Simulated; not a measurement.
# H6Se3, a composed functional: a self-consistent calculation at fixed positions

Program: an electronic-structure code (development build), plane waves with its own PAW datasets. The cell is a slab in vacuum. It was generated, and needn't be a real material.

## Input

Lengths are in Å, energies in eV and positions fractional. Keys for the starting density, mixing and convergence are left out.

```yaml
crystal:
  lattice:
    - [4.226549, 0.0, 0.0]
    - [-2.108543, -3.660671, 0.0]
    - [0.0, 0.0, 22.016543]
  atoms:
    - { symbol: H, position: [0.449224, 0.483367, 0.120865] }
    - { symbol: H, position: [0.171007, 0.858527, 0.284272] }
    - { symbol: H, position: [0.859611, 0.18516, 0.422669] }
    - { symbol: H, position: [0.154898, 0.800114, 0.03843] }
    - { symbol: H, position: [0.829378, 0.22318, 0.196029] }
    - { symbol: H, position: [0.482709, 0.488707, 0.355721] }
    - { symbol: Se, position: [0.84214, 0.169222, 0.079409] }
    - { symbol: Se, position: [0.511469, 0.491947, 0.237598] }
    - { symbol: Se, position: [0.182189, 0.887943, 0.38594] }
kpoints:
  mp_grid: { grid: [5, 5, 1], shift: [0.5, 0.5, 0.0] }
magnetization:
  spin_polarized: false
scf:
  occupations: { method: fermi_dirac }
  lower_state_search: "off"
hamiltonian:
  pseudopotentials: { kind: paw }
  xc: { exchange: slater, correlation: pbe }
basis:
  ecutwfc: 420
```

## Result

- Free energy: -16113.6949 eV per cell, -1790.4105 eV per atom (its zero depends on the PAW datasets)
- Energy extrapolated to zero smearing: -16113.6620 eV per cell
- Valence electrons: 54
- k-points at the start of the run: 13
- Spin: not polarised

Electrons near each atom are the smooth valence density's integral over a sphere (radii in Å: H 0.66, Se 1.40). The spheres may overlap, only waves up to 11 Å⁻¹ are summed, and the values aren't ionic charges.

| Atom | Electrons |
|---|---|
| H 1 | 0.35 |
| H 2 | 0.36 |
| H 3 | 0.36 |
| H 4 | 0.35 |
| H 5 | 0.35 |
| H 6 | 0.36 |
| Se 7 | 14.51 |
| Se 8 | 14.53 |
| Se 9 | 14.54 |

Long-wave Fourier components of the smooth valence density, as the integral over the cell of the density times exp(-iG·r), in electrons:

| h k l | d, Å | Re | Im |
|---|---|---|---|
| 0 0 1 | 22.017 | 3.53 | -37.9 |
| 0 0 2 | 11.008 | -5.20 | 0.02 |
| 0 0 3 | 7.339 | 6.33 | -14.1 |
| 0 0 4 | 5.504 | -6.59 | -4.87 |
| 0 0 5 | 4.403 | 6.75 | -14.6 |
| 0 0 6 | 3.669 | -27.6 | -18.5 |
| 1 0 0 | 3.662 | -0.31 | -0.30 |
| 0 1 0 | 3.661 | 2.70 | -3.61 |
| 1 -1 0 | 3.658 | 2.93 | -2.41 |
| 1 0 1 | 3.613 | -0.49 | 21.9 |
| 1 0 -1 | 3.613 | 2.71 | 10.8 |
| 0 1 1 | 3.611 | -3.74 | -10.9 |
| 0 1 -1 | 3.611 | -2.01 | -17.7 |
| 1 -1 1 | 3.609 | -5.61 | 10.2 |

This state isn't known to be the ground state.
